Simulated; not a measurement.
# ErS2Tl, PBE: a self-consistent calculation at fixed positions

Program: an electronic-structure code (development build), plane waves with its own PAW datasets. The cell is strained, with displaced atoms. It was generated, and needn't be a real material.

## Input

Lengths are in Å, energies in eV and positions fractional. Keys for the starting density, mixing and convergence are left out.

```yaml
crystal:
  lattice:
    - [2.042984, 3.532642, -0.039287]
    - [-1.822824, 3.405532, 0.006377]
    - [-1.98258, 1.056866, 7.676847]
  atoms:
    - { symbol: Er, position: [0.017765, 0.965199, 0.002178] }
    - { symbol: S, position: [0.294966, 0.48176, 0.805168] }
    - { symbol: S, position: [0.76066, 0.537502, 0.216353] }
    - { symbol: Tl, position: [0.571579, 0.926825, 0.521145] }
kpoints:
  mp_grid: { grid: [5, 6, 3], shift: [0.5, 0.5, 0.0] }
magnetization:
  spin_polarized: false
scf:
  occupations: { method: fermi_dirac }
  lower_state_search: "off"
hamiltonian:
  pseudopotentials: { kind: paw }
  xc: pbe
basis:
  ecutwfc: 420
```

## Result

- Free energy: -25339.3162 eV per cell, -6334.8290 eV per atom (its zero depends on the PAW datasets)
- Energy extrapolated to zero smearing: -25339.0296 eV per cell
- Valence electrons: 47
- k-points at the start of the run: 45
- Spin: not polarised

Electrons near each atom are the smooth valence density's integral over a sphere (radii in Å: Er 1.40, S 1.32, Tl 1.40). The spheres may overlap, only waves up to 11 Å⁻¹ are summed, and the values aren't ionic charges.

| Atom | Electrons |
|---|---|
| Er 1 | 19.99 |
| S 2 | 5.36 |
| S 3 | 5.27 |
| Tl 4 | 11.15 |

Long-wave Fourier components of the smooth valence density, as its integral over the cell times exp(-iG·r), in electrons:

| h k l | d, Å | Re | Im |
|---|---|---|---|
| 0 0 1 | 7.658 | 11.7 | 1.03 |
| 0 0 2 | 3.829 | 18.5 | -1.84 |
| 1 1 0 | 3.429 | 7.29 | 1.74 |
| 1 0 0 | 3.416 | 7.77 | 1.77 |
| 1 0 -1 | 3.342 | 16.5 | -3.23 |
| 1 1 1 | 3.308 | 17.1 | 2.34 |
| 0 1 1 | 3.257 | 7.13 | 0.79 |
| 0 1 0 | 3.143 | 15.5 | 6.82 |
| 1 1 -1 | 2.977 | 26.0 | 1.89 |
| 1 0 1 | 2.937 | 24.5 | -6.65 |
| 0 1 2 | 2.869 | 24.7 | 3.05 |
| 1 0 -2 | 2.801 | 5.41 | 0.10 |
| 1 1 2 | 2.755 | 5.55 | 3.50 |
| 0 1 -1 | 2.652 | 6.15 | -0.26 |

This state isn't known to be the ground state.
